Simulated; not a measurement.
# ZrCs2Cl6, PBE: a self-consistent calculation at fixed positions

Program: an electronic-structure code (development build), plane waves with its own PAW datasets. The cell is strained, with displaced atoms. It was generated, and needn't be a real material.

## Input

Lengths are in Å, energies in eV and positions fractional. Keys for the starting density, mixing and convergence are left out.

```yaml
crystal:
  lattice:
    - [-0.083253, 5.249609, 5.169944]
    - [5.25419, 0.088859, 4.997832]
    - [5.331881, 5.155188, 0.011169]
  atoms:
    - { symbol: Zr, position: [0.980391, 0.000618, 0.00099] }
    - { symbol: Cs, position: [0.239807, 0.249739, 0.270027] }
    - { symbol: Cs, position: [0.745958, 0.758995, 0.751414] }
    - { symbol: Cl, position: [0.77679, 0.235653, 0.238188] }
    - { symbol: Cl, position: [0.209908, 0.763882, 0.267505] }
    - { symbol: Cl, position: [0.244928, 0.751937, 0.773176] }
    - { symbol: Cl, position: [0.791048, 0.209648, 0.763357] }
    - { symbol: Cl, position: [0.235365, 0.229737, 0.76669] }
    - { symbol: Cl, position: [0.727151, 0.775993, 0.262418] }
kpoints:
  mp_grid: { grid: [3, 3, 3], shift: [0.5, 0.0, 0.0] }
magnetization:
  spin_polarized: false
scf:
  occupations: { method: fermi_dirac }
  lower_state_search: "off"
hamiltonian:
  pseudopotentials: { kind: paw }
  xc: pbe
basis:
  ecutwfc: 420
```

## Result

- Free energy: -22019.8789 eV per cell, -2446.6532 eV per atom (its zero depends on the PAW datasets)
- Energy extrapolated to zero smearing: -22019.8789 eV per cell
- Valence electrons: 72
- k-points at the start of the run: 14
- Spin: not polarised

Electrons near each atom are the smooth valence density's integral over a sphere (radii in Å: Zr 1.40, Cs 1.40, Cl 1.28). The spheres may overlap, only waves up to 11 Å⁻¹ are summed, and the values aren't ionic charges.

| Atom | Electrons |
|---|---|
| Zr 1 | 10.13 |
| Cs 2 | 6.69 |
| Cs 3 | 6.69 |
| Cl 4 | 6.24 |
| Cl 5 | 6.23 |
| Cl 6 | 6.23 |
| Cl 7 | 6.36 |
| Cl 8 | 6.25 |
| Cl 9 | 6.25 |

Long-wave Fourier components of the smooth valence density, as the integral over the cell of the density times exp(-iG·r), in electrons:

| h k l | d, Å | Re | Im |
|---|---|---|---|
| 1 0 0 | 6.126 | 13.7 | 0.91 |
| 1 1 1 | 5.998 | 12.4 | 0.86 |
| 0 0 1 | 5.974 | 10.1 | -0.16 |
| 0 1 0 | 5.856 | 14.1 | 0.20 |
| 0 1 1 | 5.333 | 8.13 | -0.38 |
| 1 0 1 | 5.155 | 8.62 | 1.54 |
| 1 1 0 | 5.074 | 8.25 | 0.31 |
| 1 0 -1 | 3.734 | 6.51 | 1.12 |
| 1 -1 0 | 3.707 | 7.34 | 4.41 |
| 1 1 2 | 3.706 | 6.63 | 0.97 |
| 2 1 1 | 3.683 | 6.87 | -0.52 |
| 1 2 1 | 3.620 | 6.62 | 1.02 |
| 0 1 -1 | 3.553 | 6.57 | -1.21 |
| 1 -1 -1 | 3.230 | 5.98 | 0.73 |

This state isn't known to be the ground state.
